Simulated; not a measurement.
# Co2As2, PBE +U: a self-consistent calculation at fixed positions

Program: an electronic-structure code (development build), plane waves with its own PAW datasets. The cell is a known structure type with other elements put in, at an estimated volume. It was generated, and needn't be a real material.

## Input

Lengths are in Å, energies in eV and positions fractional. Keys for the starting density, mixing and convergence are left out.

```yaml
crystal:
  lattice:
    - [2.74423138, 2.74423138, 0.0]
    - [-2.74423138, 2.74423138, 0.0]
    - [0.0, 0.0, 5.48846276]
  atoms:
    - { symbol: Co, position: [0.0, 0.0, 0.0], spin: 4.0 }
    - { symbol: Co, position: [0.5, 0.5, 0.5], spin: 4.0 }
    - { symbol: As, position: [0.5, 0.0, 0.25] }
    - { symbol: As, position: [0.0, 0.5, 0.75] }
kpoints:
  mp_grid: { grid: [5, 5, 4], shift: [0.5, 0.5, 0.0] }
magnetization:
  spin_polarized: true
scf:
  occupations: { method: fermi_dirac }
  lower_state_search: "off"
hamiltonian:
  pseudopotentials: { kind: paw }
  xc: pbe
  hubbard:
    projectors: all-electron-ortho-atomic
    sites: [{ species: Co, l: d, u_eff: 5.9 }]
basis:
  ecutwfc: 420
```

## Result

- Free energy: -19957.8385 eV per cell, -4989.4596 eV per atom (its zero depends on the PAW datasets)
- Energy extrapolated to zero smearing: -19957.8073 eV per cell
- Valence electrons: 64
- k-points at the start of the run: 18
- Spin: collinear
- Total spin moment of the cell: about 4.0 μB

Electrons near each atom are the smooth valence density's integral over a sphere (radii in Å: Co 1.39, As 1.40). The spheres may overlap, only waves up to 11 Å⁻¹ are summed, and the values aren't ionic charges. The spin moments are the program's own, from other spheres that don't overlap.

| Atom | Electrons | Spin moment, μB |
|---|---|---|
| Co 1 | 16.49 | 2.29 |
| Co 2 | 16.49 | 2.29 |
| As 3 | 14.24 | -0.24 |
| As 4 | 14.24 | -0.24 |

Long-wave Fourier components of the smooth valence density, as the integral over the cell of the density times exp(-iG·r), in electrons:

| h k l | d, Å | Re | Im |
|---|---|---|---|
| 0 1 1 | 3.169 | 25.6 | -20.9 |
| 0 1 -1 | 3.169 | 25.6 | 20.9 |
| 1 0 1 | 3.169 | 25.6 | 20.9 |
| 1 0 -1 | 3.169 | 25.6 | -20.9 |
| 0 0 2 | 2.744 | 4.93 | 0.00 |
| 1 1 0 | 2.744 | 4.94 | 0.00 |
| 1 -1 0 | 2.744 | 4.94 | 0.00 |
| 0 2 0 | 1.940 | 32.4 | 0.00 |
| 1 1 2 | 1.940 | 32.4 | 0.00 |
| 1 1 -2 | 1.940 | 32.4 | 0.00 |
| 1 -1 2 | 1.940 | 32.4 | 0.00 |
| 1 -1 -2 | 1.940 | 32.4 | 0.00 |
| 2 0 0 | 1.940 | 32.4 | 0.00 |
| 0 1 3 | 1.655 | 15.9 | 11.4 |

This state isn't known to be the ground state.
